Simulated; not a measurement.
# P2Tl2O8, a composed functional: a self-consistent calculation at fixed positions

Program: an electronic-structure code (development build), plane waves with its own PAW datasets. The cell is a known structure type with other elements put in, at an estimated volume, with no exact symmetry. It was generated, and needn't be a real material.

## Input

Lengths are in Å, energies in eV and positions fractional. Keys for the starting density, mixing and convergence are left out.

```yaml
crystal:
  lattice:
    - [2.70568642, 3.99935503, 0.00145098]
    - [2.71261382, -4.00402132, -0.01098912]
    - [0.01250156, -0.01098207, -7.07007867]
  atoms:
    - { symbol: P, position: [0.36838, 0.661586, 0.742796] }
    - { symbol: P, position: [0.664915, 0.360818, 0.262707] }
    - { symbol: Tl, position: [0.991367, 0.998541, 0.002753] }
    - { symbol: Tl, position: [0.005936, 0.999245, 0.490707] }
    - { symbol: O, position: [0.736597, 0.765018, 0.748495] }
    - { symbol: O, position: [0.284302, 0.229763, 0.251644] }
    - { symbol: O, position: [0.755129, 0.708325, 0.237969] }
    - { symbol: O, position: [0.211176, 0.295512, 0.750737] }
    - { symbol: O, position: [0.245436, 0.744256, 0.930571] }
    - { symbol: O, position: [0.731062, 0.232528, 0.442992] }
    - { symbol: O, position: [0.739687, 0.232797, 0.060548] }
    - { symbol: O, position: [0.260543, 0.756945, 0.567184] }
kpoints:
  mp_grid: { grid: [4, 4, 3], shift: [0.5, 0.5, 0.0] }
magnetization:
  spin_polarized: false
scf:
  occupations: { method: fermi_dirac }
  lower_state_search: "off"
hamiltonian:
  pseudopotentials: { kind: paw }
  xc: { exchange: rpw86, correlation: none }
basis:
  ecutwfc: 420
```

## Result

- Free energy: -28807.4024 eV per cell, -2400.6169 eV per atom (its zero depends on the PAW datasets)
- Energy extrapolated to zero smearing: -28807.4023 eV per cell
- Valence electrons: 84
- k-points at the start of the run: 24
- Spin: not polarised

Electrons near each atom are the smooth valence density's integral over a sphere (radii in Å: P 1.39, Tl 1.40, O 0.95). The spheres may overlap, only waves up to 11 Å⁻¹ are summed, and the values aren't ionic charges.

| Atom | Electrons |
|---|---|
| P 1 | 8.80 |
| P 2 | 8.43 |
| Tl 3 | 11.44 |
| Tl 4 | 11.38 |
| O 5 | 5.80 |
| O 6 | 5.78 |
| O 7 | 5.87 |
| O 8 | 5.81 |
| O 9 | 5.88 |
| O 10 | 5.95 |
| O 11 | 5.82 |
| O 12 | 5.99 |

Long-wave Fourier components of the smooth valence density, as its integral over the cell times exp(-iG·r), in electrons:

| h k l | d, Å | Re | Im |
|---|---|---|---|
| 0 0 1 | 7.070 | -0.12 | -0.12 |
| 0 1 0 | 4.490 | 14.8 | 0.43 |
| 1 0 0 | 4.483 | 13.9 | 0.59 |
| 1 -1 0 | 4.002 | 14.3 | 0.72 |
| 0 1 1 | 3.799 | -12.0 | -0.66 |
| 1 0 1 | 3.788 | 12.2 | 2.05 |
| 1 0 -1 | 3.784 | -10.4 | 0.04 |
| 0 1 -1 | 3.783 | 11.3 | 1.54 |
| 0 0 2 | 3.535 | 5.85 | 0.02 |
| 1 -1 -1 | 3.487 | 10.4 | 2.09 |
| 1 -1 1 | 3.478 | -9.60 | -0.46 |
| 0 1 2 | 2.784 | 17.0 | -0.32 |
| 1 0 2 | 2.777 | 14.3 | 1.13 |
| 1 0 -2 | 2.774 | 12.6 | -0.13 |

This state isn't known to be the ground state.
